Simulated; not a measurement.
# Mo6Se8Sb, a composed functional: a self-consistent calculation at fixed positions

Program: an electronic-structure code (development build), plane waves with its own PAW datasets. The cell is a known structure type with other elements put in, at an estimated volume. It was generated, and needn't be a real material.

## Input

Lengths are in Å, energies in eV and positions fractional. Keys for the starting density, mixing and convergence are left out.

```yaml
crystal:
  lattice:
    - [6.813643, 0.0, 0.0]
    - [0.047565, 6.813476, 0.0]
    - [0.047565, 0.047241, 6.813309]
  atoms:
    - { symbol: Mo, position: [0.2248, 0.5605, 0.4152] }
    - { symbol: Mo, position: [0.4152, 0.2248, 0.5605] }
    - { symbol: Mo, position: [0.5605, 0.4152, 0.2248] }
    - { symbol: Mo, position: [0.7752, 0.4395, 0.5848] }
    - { symbol: Mo, position: [0.5848, 0.7752, 0.4395] }
    - { symbol: Mo, position: [0.4395, 0.5848, 0.7752] }
    - { symbol: Se, position: [0.7429, 0.1299, 0.3795] }
    - { symbol: Se, position: [0.3795, 0.7429, 0.1299] }
    - { symbol: Se, position: [0.1299, 0.3795, 0.7429] }
    - { symbol: Se, position: [0.2571, 0.8701, 0.6205] }
    - { symbol: Se, position: [0.6205, 0.2571, 0.8701] }
    - { symbol: Se, position: [0.8701, 0.6205, 0.2571] }
    - { symbol: Sb, position: [0.0, 0.0, 0.0] }
    - { symbol: Se, position: [0.2424, 0.2424, 0.2424] }
    - { symbol: Se, position: [0.7576, 0.7576, 0.7576] }
kpoints:
  mp_grid: { grid: [3, 3, 3], shift: [0.5, 0.5, 0.5] }
magnetization:
  spin_polarized: false
scf:
  occupations: { method: fermi_dirac }
  lower_state_search: "off"
hamiltonian:
  pseudopotentials: { kind: paw }
  xc: { exchange: r2scan, correlation: pbe }
basis:
  ecutwfc: 500
```

## Result

- Free energy: -80129.1551 eV per cell, -5341.9437 eV per atom (its zero depends on the PAW datasets)
- Energy extrapolated to zero smearing: -80129.0415 eV per cell
- Valence electrons: 227
- k-points at the start of the run: 6
- Spin: not polarised

Electrons near each atom are the smooth valence density's integral over a sphere (radii in Å: Mo 1.40, Se 1.40, Sb 1.40). The spheres may overlap, only waves up to 11 Å⁻¹ are summed, and the values aren't ionic charges.

| Atom | Electrons |
|---|---|
| Mo 1 | 12.79 |
| Mo 2 | 12.79 |
| Mo 3 | 12.79 |
| Mo 4 | 12.79 |
| Mo 5 | 12.79 |
| Mo 6 | 12.79 |
| Se 7 | 15.25 |
| Se 8 | 15.25 |
| Se 9 | 15.25 |
| Se 10 | 15.25 |
| Se 11 | 15.25 |
| Se 12 | 15.25 |
| Sb 13 | 12.72 |
| Se 14 | 15.35 |
| Se 15 | 15.35 |

Long-wave Fourier components of the smooth valence density, as its integral over the cell times exp(-iG·r), in electrons:

| h k l | d, Å | Re | Im |
|---|---|---|---|
| 1 0 0 | 6.813 | -28.1 | 0.00 |
| 0 1 0 | 6.813 | -28.1 | 0.00 |
| 0 0 1 | 6.813 | -28.1 | 0.00 |
| 1 1 0 | 4.835 | 8.51 | 0.00 |
| 0 1 1 | 4.835 | 8.51 | 0.00 |
| 1 0 1 | 4.835 | 8.51 | 0.00 |
| 0 1 -1 | 4.801 | 10.8 | 0.00 |
| 1 0 -1 | 4.801 | 10.8 | 0.00 |
| 1 -1 0 | 4.801 | 10.8 | 0.00 |
| 1 1 1 | 3.961 | 23.4 | 0.00 |
| 1 1 -1 | 3.925 | 17.8 | 0.00 |
| 1 -1 1 | 3.925 | 17.8 | 0.00 |
| 1 -1 -1 | 3.925 | 17.8 | 0.00 |
| 2 0 0 | 3.407 | -32.7 | 0.00 |

This state isn't known to be the ground state.
